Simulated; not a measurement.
# Se2CuRh2, PBE: a self-consistent calculation at fixed positions

Program: an electronic-structure code (development build), plane waves with its own PAW datasets. The cell is a known structure type with other elements put in, at an estimated volume. It was generated, and needn't be a real material.

## Input

Lengths are in Å, energies in eV and positions fractional. Keys for the starting density, mixing and convergence are left out.

```yaml
crystal:
  lattice:
    - [0.0, 3.702892, 0.0]
    - [3.702892, 0.0, 0.0]
    - [1.851446, 1.851446, -6.387203]
  atoms:
    - { symbol: Se, position: [0.36, 0.36, 0.28] }
    - { symbol: Se, position: [0.64, 0.64, 0.72] }
    - { symbol: Cu, position: [0.0, 0.0, 0.0] }
    - { symbol: Rh, position: [0.75, 0.25, 0.5] }
    - { symbol: Rh, position: [0.25, 0.75, 0.5] }
kpoints:
  mp_grid: { grid: [5, 5, 3], shift: [0.0, 0.0, 0.5] }
magnetization:
  spin_polarized: false
scf:
  occupations: { method: gaussian, width: 0.0585 }
  lower_state_search: "off"
hamiltonian:
  pseudopotentials: { kind: paw }
  xc: pbe
basis:
  ecutwfc: 420
```

## Result

- Free energy: -30367.1415 eV per cell, -6073.4283 eV per atom (its zero depends on the PAW datasets)
- Energy extrapolated to zero smearing: -30367.1389 eV per cell
- Valence electrons: 85
- k-points at the start of the run: 24
- Spin: not polarised

Electrons near each atom are the smooth valence density's integral over a sphere (radii in Å: Se 1.40, Cu 1.40, Rh 1.40). The spheres may overlap, only waves up to 11 Å⁻¹ are summed, and the values aren't ionic charges.

| Atom | Electrons |
|---|---|
| Se 1 | 15.61 |
| Se 2 | 15.61 |
| Cu 3 | 18.02 |
| Rh 4 | 16.96 |
| Rh 5 | 16.96 |

Long-wave Fourier components of the smooth valence density, as its integral over the cell times exp(-iG·r), in electrons:

| h k l | d, Å | Re | Im |
|---|---|---|---|
| 0 0 1 | 6.387 | -18.0 | 0.00 |
| 0 1 0 | 3.557 | 0.38 | 0.00 |
| 0 1 1 | 3.557 | 0.38 | 0.00 |
| 1 0 0 | 3.557 | 0.38 | 0.00 |
| 1 0 1 | 3.557 | 0.38 | 0.00 |
| 0 0 2 | 3.194 | 16.6 | 0.00 |
| 0 1 2 | 2.794 | 32.2 | 0.00 |
| 0 1 -1 | 2.794 | 32.2 | 0.00 |
| 1 0 2 | 2.794 | 32.2 | 0.00 |
| 1 0 -1 | 2.794 | 32.2 | 0.00 |
| 1 1 1 | 2.618 | 14.5 | 0.00 |
| 1 -1 0 | 2.618 | 14.5 | 0.00 |
| 1 1 0 | 2.423 | 26.9 | 0.00 |
| 1 1 2 | 2.423 | 26.9 | 0.00 |

This state isn't known to be the ground state.
